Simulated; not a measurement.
# VO2Li, ωPBEh: a self-consistent calculation at fixed positions

Program: an electronic-structure code (development build), plane waves with its own PAW datasets. The cell is strained, with displaced atoms. It was generated, and needn't be a real material.

## Input

Lengths are in Å, energies in eV and positions fractional. Keys for the starting density, mixing and convergence are left out.

```yaml
crystal:
  lattice:
    - [2.787808, 0.029701, -0.039443]
    - [-1.368182, 2.487444, 0.032687]
    - [-1.453789, 0.845231, 4.778344]
  atoms:
    - { symbol: V, position: [0.503819, 0.51077, 0.489642], spin: 2.0 }
    - { symbol: O, position: [0.216782, 0.720899, 0.726164] }
    - { symbol: O, position: [0.762132, 0.226763, 0.284274] }
    - { symbol: Li, position: [0.03341, 0.015397, 0.01649] }
kpoints:
  mp_grid: { grid: [5, 4, 2], shift: [0, 0, 0] }
magnetization:
  spin_polarized: true
scf:
  occupations: { method: cold, width: 0.103 }
hamiltonian:
  pseudopotentials: { kind: paw }
  xc: wpbeh
basis:
  ecutwfc: 420
```

## Result

The hybrid ran on the mesh above. Its free energy and density were then corrected to a 7×7×4 mesh, by adding the change that a PBE run showed between the two meshes.

- Free energy: -4256.3134 eV per cell, -1064.0783 eV per atom (its zero depends on the PAW datasets)
- Valence electrons: 28
- k-points at the start of the run: 22
- Spin: collinear
- Total spin moment of the cell: about 2.0 μB

Electrons near each atom are the smooth valence density's integral over a sphere (radii in Å: V 1.40, O 0.95, Li 1.40). The spheres may overlap, only waves up to 11 Å⁻¹ are summed, and the values aren't ionic charges. The spin moments are the program's own, from other spheres that don't overlap.

| Atom | Electrons | Spin moment, μB |
|---|---|---|
| V 1 | 13.58 | 1.43 |
| O 2 | 5.85 | 0.04 |
| O 3 | 5.93 | 0.05 |
| Li 4 | 3.51 | 0.00 |

Long-wave Fourier components of the smooth valence density, as its integral over the cell times exp(-iG·r), in electrons:

| h k l | d, Å | Re | Im |
|---|---|---|---|
| 0 0 1 | 4.753 | -10.1 | -0.82 |
| 0 1 0 | 2.459 | -5.49 | 0.27 |
| 1 0 0 | 2.413 | -4.22 | -0.11 |
| 1 -1 -1 | 2.391 | -4.76 | 0.09 |
| 0 0 2 | 2.376 | 1.47 | 1.05 |
| 0 1 1 | 2.369 | 1.13 | -1.34 |
| 1 0 -1 | 2.337 | 0.98 | -1.52 |
| 1 -1 0 | 2.265 | 1.06 | 0.80 |
| 0 1 -1 | 2.037 | 13.4 | 0.46 |
| 1 -1 -2 | 2.027 | 13.4 | -0.56 |
| 1 0 1 | 2.004 | 13.0 | -0.03 |
| 0 1 2 | 1.891 | -1.91 | -0.54 |
| 1 0 -2 | 1.880 | -2.66 | 0.98 |
| 1 -1 1 | 1.815 | -2.13 | -1.06 |

This state isn't known to be the ground state. A hybrid can settle in a wrong state on a partly filled d or f shell, so these values are doubtful.
